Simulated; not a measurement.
# ZrIr3, r2SCAN: a self-consistent calculation at fixed positions

Program: an electronic-structure code (development build), plane waves with its own PAW datasets. The cell matches entry 1537868 of the Crystallography Open Database, at 0.970 times its volume per atom.

## Input

Lengths are in Å, energies in eV and positions fractional. Keys for the starting density, mixing and convergence are left out.

```yaml
crystal:
  lattice:
    - [3.90259808, 0.0, 0.0]
    - [0.0, 3.90259808, 0.0]
    - [0.0, 0.0, 3.90259808]
  atoms:
    - { symbol: Zr, position: [0.0, 0.0, 0.0] }
    - { symbol: Ir, position: [0.0, 0.5, 0.5] }
    - { symbol: Ir, position: [0.5, 0.0, 0.5] }
    - { symbol: Ir, position: [0.5, 0.5, 0.0] }
kpoints:
  mp_grid: { grid: [5, 5, 5], shift: [0.0, 0.0, 0.0] }
magnetization:
  spin_polarized: false
scf:
  occupations: { method: methfessel_paxton, width: 0.0946 }
  lower_state_search: "off"
hamiltonian:
  pseudopotentials: { kind: paw }
  xc: r2scan
basis:
  ecutwfc: 500
```

## Result

- Free energy: -40044.3644 eV per cell, -10011.0911 eV per atom (its zero depends on the PAW datasets)
- Energy extrapolated to zero smearing: -40044.3640 eV per cell
- Valence electrons: 63
- k-points at the start of the run: 10
- Spin: not polarised

Electrons near each atom are the smooth valence density's integral over a sphere (radii in Å: Zr 1.40, Ir 1.40). The spheres may overlap, only waves up to 11 Å⁻¹ are summed, and the values aren't ionic charges.

| Atom | Electrons |
|---|---|
| Zr 1 | 10.46 |
| Ir 2 | 16.27 |
| Ir 3 | 16.27 |
| Ir 4 | 16.27 |

Long-wave Fourier components of the smooth valence density, as its integral over the cell times exp(-iG·r), in electrons:

| h k l | d, Å | Re | Im |
|---|---|---|---|
| 0 0 1 | 3.903 | -4.58 | 0.00 |
| 0 1 0 | 3.903 | -4.58 | 0.00 |
| 1 0 0 | 3.903 | -4.58 | 0.00 |
| 0 1 1 | 2.760 | -3.81 | 0.00 |
| 0 1 -1 | 2.760 | -3.81 | 0.00 |
| 1 0 1 | 2.760 | -3.81 | 0.00 |
| 1 0 -1 | 2.760 | -3.81 | 0.00 |
| 1 1 0 | 2.760 | -3.81 | 0.00 |
| 1 -1 0 | 2.760 | -3.81 | 0.00 |
| 1 1 1 | 2.253 | 24.7 | 0.00 |
| 1 1 -1 | 2.253 | 24.7 | 0.00 |
| 1 -1 1 | 2.253 | 24.7 | 0.00 |
| 1 -1 -1 | 2.253 | 24.7 | 0.00 |
| 0 0 2 | 1.951 | 19.2 | 0.00 |

This state isn't known to be the ground state.
